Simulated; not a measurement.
# Ni2Sb2, PBE: a self-consistent calculation at fixed positions

Program: an electronic-structure code (development build), plane waves with its own PAW datasets. The cell is a known structure type with other elements put in, at an estimated volume, with no exact symmetry. It was generated, and needn't be a real material.

## Input

Lengths are in Å, energies in eV and positions fractional. Keys for the starting density, mixing and convergence are left out.

```yaml
crystal:
  lattice:
    - [4.222992, 0.011305, -0.076052]
    - [-2.101706, 3.396981, 0.045955]
    - [-0.096463, 0.011613, 5.092264]
  atoms:
    - { symbol: Ni, position: [0.980039, 0.008261, 0.004015], spin: 1.58, spin_axis: [0.0, 0.0, 1.0] }
    - { symbol: Ni, position: [0.013957, 0.028792, 0.499514], spin: 1.58, spin_axis: [0.86603, 0.0, -0.5] }
    - { symbol: Sb, position: [0.283567, 0.593988, 0.267522] }
    - { symbol: Sb, position: [0.668233, 0.354099, 0.734017] }
kpoints:
  mp_grid: { grid: [5, 5, 4], shift: [0.0, 0.0, 0.0] }
magnetization:
  noncollinear: true
  spin_orbit: false
scf:
  occupations: { method: fermi_dirac, width: 0.0629 }
hamiltonian:
  pseudopotentials: { kind: paw }
  xc: pbe
basis:
  ecutwfc: 420
```

## Result

The moments were held by a constraint that the input above leaves out: spin_locking {"lock_directions": true}.

- Free energy: -24648.6373 eV per cell, -6162.1593 eV per atom (its zero depends on the PAW datasets)
- Energy extrapolated to zero smearing: -24648.6152 eV per cell
- Valence electrons: 66
- k-points at the start of the run: 51
- Spin: spinor wavefunctions, with every site's spin moment under 0.01 μB

Electrons near each atom are the smooth valence density's integral over a sphere (radii in Å: Ni 1.38, Sb 1.40). The spheres may overlap, only waves up to 11 Å⁻¹ are summed, and the values aren't ionic charges.

| Atom | Electrons |
|---|---|
| Ni 1 | 17.76 |
| Ni 2 | 18.00 |
| Sb 3 | 13.25 |
| Sb 4 | 13.16 |

Long-wave Fourier components of the smooth valence density, as its integral over the cell times exp(-iG·r), in electrons:

| h k l | d, Å | Re | Im |
|---|---|---|---|
| 0 0 1 | 5.090 | -2.54 | -0.45 |
| 1 0 0 | 3.596 | 22.2 | -0.56 |
| 1 -1 0 | 3.578 | 21.4 | 4.07 |
| 0 1 0 | 3.403 | 14.6 | -5.69 |
| 1 0 -1 | 2.978 | 16.7 | 5.94 |
| 1 -1 -1 | 2.975 | -15.7 | 1.62 |
| 1 0 1 | 2.898 | -15.2 | 0.25 |
| 1 -1 1 | 2.881 | 16.3 | 0.47 |
| 0 1 1 | 2.835 | 12.7 | 3.33 |
| 0 1 -1 | 2.822 | -9.74 | 0.41 |
| 0 0 2 | 2.545 | 9.96 | -0.40 |
| 2 -1 0 | 2.110 | 33.7 | 5.06 |
| 1 -1 -2 | 2.108 | 28.6 | 3.43 |
| 1 0 -2 | 2.106 | 23.5 | 1.15 |
